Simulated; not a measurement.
# Sb2Ag6, PBE: a self-consistent calculation at fixed positions

Program: an electronic-structure code (development build), plane waves with its own PAW datasets. The cell is strained, with displaced atoms. It was generated, and needn't be a real material.

## Input

Lengths are in Å, energies in eV and positions fractional. Keys for the starting density, mixing and convergence are left out.

```yaml
crystal:
  lattice:
    - [4.801517, 3.256636, 0.050969]
    - [-4.531707, 2.820719, -0.057798]
    - [0.058926, -0.005977, 5.155146]
  atoms:
    - { symbol: Sb, position: [0.980097, 0.958912, 0.065396] }
    - { symbol: Sb, position: [0.480175, 0.49435, 0.019318] }
    - { symbol: Ag, position: [0.536856, 0.021698, 0.149537] }
    - { symbol: Ag, position: [0.981846, 0.471262, 0.167002] }
    - { symbol: Ag, position: [0.229438, 0.245839, 0.465508] }
    - { symbol: Ag, position: [0.733644, 0.765514, 0.5073] }
    - { symbol: Ag, position: [0.744832, 0.253034, 0.617339] }
    - { symbol: Ag, position: [0.248122, 0.765621, 0.682984] }
kpoints:
  mp_grid: { grid: [4, 4, 4], shift: [0.0, 0.0, 0.5] }
magnetization:
  spin_polarized: false
scf:
  occupations: { method: fermi_dirac }
  lower_state_search: "off"
hamiltonian:
  pseudopotentials: { kind: paw }
  xc: pbe
basis:
  ecutwfc: 420
```

## Result

- Free energy: -58510.0442 eV per cell, -7313.7555 eV per atom (its zero depends on the PAW datasets)
- Energy extrapolated to zero smearing: -58510.0029 eV per cell
- Valence electrons: 144
- k-points at the start of the run: 32
- Spin: not polarised

Electrons near each atom are the smooth valence density's integral over a sphere (radii in Å: Sb 1.40, Ag 1.40). The spheres may overlap, only waves up to 11 Å⁻¹ are summed, and the values aren't ionic charges.

| Atom | Electrons |
|---|---|
| Sb 1 | 13.29 |
| Sb 2 | 13.19 |
| Ag 3 | 18.23 |
| Ag 4 | 18.24 |
| Ag 5 | 18.19 |
| Ag 6 | 18.19 |
| Ag 7 | 18.13 |
| Ag 8 | 18.04 |

Long-wave Fourier components of the smooth valence density, as its integral over the cell times exp(-iG·r), in electrons:

| h k l | d, Å | Re | Im |
|---|---|---|---|
| 1 0 0 | 5.302 | 0.43 | 5.70 |
| 0 0 1 | 5.154 | -10.1 | -10.5 |
| 0 1 0 | 4.878 | 2.98 | -2.60 |
| 1 -1 0 | 4.651 | -8.68 | 4.27 |
| 1 0 1 | 3.714 | 2.21 | -7.04 |
| 1 0 -1 | 3.678 | -6.14 | 2.09 |
| 0 1 -1 | 3.570 | 7.92 | 4.91 |
| 0 1 1 | 3.516 | -11.5 | 3.18 |
| 1 -1 1 | 3.494 | -3.88 | -8.35 |
| 1 -1 -1 | 3.414 | -10.8 | 4.08 |
| 1 1 0 | 3.029 | -6.79 | 2.70 |
| 2 -1 0 | 2.868 | -1.71 | -6.66 |
| 1 -2 0 | 2.664 | 0.00 | -6.48 |
| 2 0 0 | 2.651 | -8.28 | -4.87 |

This state isn't known to be the ground state.
